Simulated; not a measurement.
# O2Bi2F2Sr2, r2SCAN: a self-consistent calculation at fixed positions

Program: an electronic-structure code (development build), plane waves with its own PAW datasets. The cell is a known structure type with other elements put in, at an estimated volume. It was generated, and needn't be a real material.

## Input

Lengths are in Å, energies in eV and positions fractional. Keys for the starting density, mixing and convergence are left out.

```yaml
crystal:
  lattice:
    - [2.77948, 2.77948, 0.0]
    - [2.77948, -2.77948, 0.0]
    - [0.0, 0.0, -14.094454]
  atoms:
    - { symbol: O, position: [0.25, 0.25, 0.0] }
    - { symbol: O, position: [0.75, 0.75, 0.0] }
    - { symbol: Bi, position: [0.25, 0.75, 0.9051] }
    - { symbol: Bi, position: [0.75, 0.25, 0.0949] }
    - { symbol: F, position: [0.25, 0.25, 0.5] }
    - { symbol: F, position: [0.75, 0.75, 0.5] }
    - { symbol: Sr, position: [0.25, 0.75, 0.5994] }
    - { symbol: Sr, position: [0.75, 0.25, 0.4006] }
kpoints:
  mp_grid: { grid: [5, 5, 2], shift: [0.5, 0.5, 0.0] }
magnetization:
  spin_polarized: false
scf:
  occupations: { method: fermi_dirac }
  lower_state_search: "off"
hamiltonian:
  pseudopotentials: { kind: paw }
  xc: r2scan
basis:
  ecutwfc: 500
```

## Result

- Free energy: -34692.0782 eV per cell, -4336.5098 eV per atom (its zero depends on the PAW datasets)
- Energy extrapolated to zero smearing: -34692.0517 eV per cell
- Valence electrons: 76
- k-points at the start of the run: 12
- Spin: not polarised

Electrons near each atom are the smooth valence density's integral over a sphere (radii in Å: O 0.95, Bi 1.40, F 0.96, Sr 1.40). The spheres may overlap, only waves up to 11 Å⁻¹ are summed, and the values aren't ionic charges.

| Atom | Electrons |
|---|---|
| O 1 | 5.61 |
| O 2 | 5.61 |
| Bi 3 | 12.57 |
| Bi 4 | 12.57 |
| F 5 | 6.78 |
| F 6 | 6.78 |
| Sr 7 | 8.04 |
| Sr 8 | 8.04 |

Long-wave Fourier components of the smooth valence density, as its integral over the cell times exp(-iG·r), in electrons:

| h k l | d, Å | Re | Im |
|---|---|---|---|
| 0 0 1 | 14.095 | 6.55 | 0.00 |
| 0 0 2 | 7.047 | 39.5 | 0.00 |
| 0 0 3 | 4.698 | -2.90 | 0.00 |
| 0 1 1 | 3.786 | -17.4 | 0.00 |
| 0 1 -1 | 3.786 | 17.4 | 0.00 |
| 1 0 1 | 3.786 | 17.4 | 0.00 |
| 1 0 -1 | 3.786 | -17.4 | 0.00 |
| 0 0 4 | 3.524 | -0.09 | 0.00 |
| 0 1 2 | 3.433 | -6.47 | 0.00 |
| 0 1 -2 | 3.433 | 6.47 | 0.00 |
| 1 0 2 | 3.433 | 6.47 | 0.00 |
| 1 0 -2 | 3.433 | -6.47 | 0.00 |
| 0 1 3 | 3.015 | -24.4 | 0.00 |
| 0 1 -3 | 3.015 | 24.4 | 0.00 |

This state isn't known to be the ground state.
